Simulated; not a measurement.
# ZrP6Li2, r2SCAN: a self-consistent calculation at fixed positions

Program: an electronic-structure code (development build), plane waves with its own PAW datasets. The cell is a known structure type with other elements put in, then strained and with its atoms displaced. It was generated, and needn't be a real material.

## Input

Lengths are in Å, energies in eV and positions fractional. Keys for the starting density, mixing and convergence are left out.

```yaml
crystal:
  lattice:
    - [2.704883, 4.699403, -0.02657]
    - [-2.8133, 4.761998, -0.088933]
    - [0.05841, -0.062458, 5.561683]
  atoms:
    - { symbol: Zr, position: [0.018179, 0.009516, 0.04838] }
    - { symbol: P, position: [0.700864, 0.365466, 0.280174] }
    - { symbol: P, position: [0.01605, 0.661711, 0.245679] }
    - { symbol: P, position: [0.331563, 0.020487, 0.271024] }
    - { symbol: P, position: [0.034521, 0.292355, 0.719359] }
    - { symbol: P, position: [0.293321, 0.669688, 0.784235] }
    - { symbol: P, position: [0.669768, 0.017817, 0.767149] }
    - { symbol: Li, position: [0.273545, 0.340974, 0.484532] }
    - { symbol: Li, position: [0.6654, 0.661583, 0.509427] }
kpoints:
  mp_grid: { grid: [4, 4, 3], shift: [0.0, 0.0, 0.0] }
magnetization:
  spin_polarized: false
scf:
  occupations: { method: fermi_dirac }
  lower_state_search: "off"
hamiltonian:
  pseudopotentials: { kind: paw }
  xc: r2scan
basis:
  ecutwfc: 500
```

## Result

- Free energy: -9151.3030 eV per cell, -1016.8114 eV per atom (its zero depends on the PAW datasets)
- Energy extrapolated to zero smearing: -9151.2220 eV per cell
- Valence electrons: 48
- k-points at the start of the run: 26
- Spin: not polarised

Electrons near each atom are the smooth valence density's integral over a sphere (radii in Å: Zr 1.40, P 1.39, Li 1.40). The spheres may overlap, only waves up to 11 Å⁻¹ are summed, and the values aren't ionic charges.

| Atom | Electrons |
|---|---|
| Zr 1 | 11.36 |
| P 2 | 4.50 |
| P 3 | 4.47 |
| P 4 | 4.75 |
| P 5 | 4.36 |
| P 6 | 4.38 |
| P 7 | 4.19 |
| Li 8 | 4.27 |
| Li 9 | 3.79 |

Long-wave Fourier components of the smooth valence density, as its integral over the cell times exp(-iG·r), in electrons:

| h k l | d, Å | Re | Im |
|---|---|---|---|
| 0 0 1 | 5.559 | 3.50 | -3.11 |
| 0 1 0 | 4.812 | 6.53 | -1.28 |
| 1 1 0 | 4.729 | 5.80 | -2.23 |
| 1 0 0 | 4.719 | 8.64 | -2.41 |
| 0 1 -1 | 3.695 | 9.46 | 2.08 |
| 1 1 -1 | 3.644 | 11.5 | 2.05 |
| 1 0 1 | 3.610 | 7.95 | -3.02 |
| 1 0 -1 | 3.586 | 7.89 | 1.35 |
| 0 1 1 | 3.585 | 9.34 | -0.17 |
| 1 1 1 | 3.562 | 8.25 | -0.92 |
| 0 0 2 | 2.780 | 0.07 | -1.77 |
| 1 2 0 | 2.764 | 3.50 | -0.01 |
| 1 -1 0 | 2.758 | 4.98 | 0.20 |
| 2 1 0 | 2.711 | 5.69 | 0.27 |

This state isn't known to be the ground state.
